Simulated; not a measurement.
# CoO3Bi, PBE +U: a self-consistent calculation at fixed positions

Program: an electronic-structure code (development build), plane waves with its own PAW datasets. The cell is a known structure type with other elements put in, at an estimated volume. It was generated, and needn't be a real material.

## Input

Lengths are in Å, energies in eV and positions fractional. Keys for the starting density, mixing and convergence are left out.

```yaml
crystal:
  lattice:
    - [3.9465287, 0.0, 0.0]
    - [0.0, 3.9465287, 0.0]
    - [0.0, 0.0, 3.9465287]
  atoms:
    - { symbol: Co, position: [0.0, 0.0, 0.0], spin: 4.0 }
    - { symbol: O, position: [0.5, 0.0, 0.0] }
    - { symbol: O, position: [0.0, 0.5, 0.0] }
    - { symbol: O, position: [0.0, 0.0, 0.5] }
    - { symbol: Bi, position: [0.5, 0.5, 0.5] }
kpoints:
  mp_grid: { grid: [5, 5, 5], shift: [0.0, 0.0, 0.0] }
magnetization:
  spin_polarized: true
scf:
  occupations: { method: gaussian, width: 0.0331 }
hamiltonian:
  pseudopotentials: { kind: paw }
  xc: pbe
  hubbard:
    projectors: all-electron-ortho-atomic
    sites: [{ species: Co, l: d, u_eff: 4.46 }]
basis:
  ecutwfc: 420
```

## Result

- Free energy: -19219.7054 eV per cell, -3843.9411 eV per atom (its zero depends on the PAW datasets)
- Energy extrapolated to zero smearing: -19219.7052 eV per cell
- Valence electrons: 50
- k-points at the start of the run: 63 (the crystal's symmetry wasn't imposed)
- Spin: collinear
- Total spin moment of the cell: about 2.0 μB

Electrons near each atom are the smooth valence density's integral over a sphere (radii in Å: Co 1.39, O 0.95, Bi 1.40). The spheres may overlap, only waves up to 11 Å⁻¹ are summed, and the values aren't ionic charges. The spin moments are the program's own, from other spheres that don't overlap.

| Atom | Electrons | Spin moment, μB |
|---|---|---|
| Co 1 | 17.15 | 2.07 |
| O 2 | 5.60 | -0.08 |
| O 3 | 5.60 | -0.08 |
| O 4 | 5.60 | -0.08 |
| Bi 5 | 12.32 | 0.01 |

Eigenvalues of the Hubbard occupation matrices (spin up; spin down):

- Co 1 3d: 0.84 0.84 1.00 1.00 1.00; 0.09 0.20 0.20 0.99 0.99

Long-wave Fourier components of the smooth valence density, as the integral over the cell of the density times exp(-iG·r), in electrons:

| h k l | d, Å | Re | Im |
|---|---|---|---|
| 0 0 1 | 3.946 | 9.16 | 0.00 |
| 0 1 0 | 3.946 | 9.16 | 0.00 |
| 1 0 0 | 3.946 | 9.16 | 0.00 |
| 0 1 1 | 2.791 | 14.9 | 0.00 |
| 0 1 -1 | 2.791 | 14.8 | 0.00 |
| 1 0 1 | 2.791 | 14.8 | 0.00 |
| 1 0 -1 | 2.791 | 14.9 | 0.00 |
| 1 1 0 | 2.791 | 14.8 | 0.00 |
| 1 -1 0 | 2.791 | 14.9 | 0.00 |
| 1 1 1 | 2.279 | -5.58 | 0.00 |
| 1 1 -1 | 2.279 | -5.58 | 0.00 |
| 1 -1 1 | 2.279 | -5.58 | 0.00 |
| 1 -1 -1 | 2.279 | -5.54 | 0.00 |
| 0 0 2 | 1.973 | 22.5 | 0.00 |

This state isn't known to be the ground state.
